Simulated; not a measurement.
# SnY, a composed functional: a self-consistent calculation at fixed positions

Program: an electronic-structure code (development build), plane waves with its own PAW datasets. The cell is a known structure type with other elements put in, at an estimated volume. It was generated, and needn't be a real material.

## Input

Lengths are in Å, energies in eV and positions fractional. Keys for the starting density, mixing and convergence are left out.

```yaml
crystal:
  lattice:
    - [3.853003, 0.0, 0.0]
    - [0.0, 3.853003, 0.0]
    - [0.0, 0.0, 3.853003]
  atoms:
    - { symbol: Sn, position: [0.0, 0.0, 0.0] }
    - { symbol: "Y", position: [0.5, 0.5, 0.5] }
kpoints:
  mp_grid: { grid: [5, 5, 5], shift: [0.5, 0.5, 0.5] }
magnetization:
  spin_polarized: false
scf:
  occupations: { method: fermi_dirac }
  lower_state_search: "off"
hamiltonian:
  pseudopotentials: { kind: paw }
  xc: { exchange: { rpw86: 0.57, pbe: 0.43 }, correlation: pbe }
basis:
  ecutwfc: 420
```

## Result

- Free energy: -9923.9474 eV per cell, -4961.9737 eV per atom (its zero depends on the PAW datasets)
- Energy extrapolated to zero smearing: -9923.9040 eV per cell
- Valence electrons: 25
- k-points at the start of the run: 10
- Spin: not polarised

Electrons near each atom are the smooth valence density's integral over a sphere (radii in Å: Sn 1.40, Y 1.40). The spheres may overlap, only waves up to 11 Å⁻¹ are summed, and the values aren't ionic charges.

| Atom | Electrons |
|---|---|
| Sn 1 | 12.28 |
| Y 2 | 8.81 |

Long-wave Fourier components of the smooth valence density, as its integral over the cell times exp(-iG·r), in electrons:

| h k l | d, Å | Re | Im |
|---|---|---|---|
| 0 0 1 | 3.853 | 3.21 | 0.00 |
| 0 1 0 | 3.853 | 3.21 | 0.00 |
| 1 0 0 | 3.853 | 3.21 | 0.00 |
| 0 1 1 | 2.724 | 12.1 | 0.00 |
| 0 1 -1 | 2.724 | 12.1 | 0.00 |
| 1 0 1 | 2.724 | 12.1 | 0.00 |
| 1 0 -1 | 2.724 | 12.1 | 0.00 |
| 1 1 0 | 2.724 | 12.1 | 0.00 |
| 1 -1 0 | 2.724 | 12.1 | 0.00 |
| 1 1 1 | 2.224 | 2.40 | 0.00 |
| 1 1 -1 | 2.224 | 2.40 | 0.00 |
| 1 -1 1 | 2.224 | 2.40 | 0.00 |
| 1 -1 -1 | 2.224 | 2.40 | 0.00 |
| 0 0 2 | 1.927 | 7.58 | 0.00 |

This state isn't known to be the ground state.
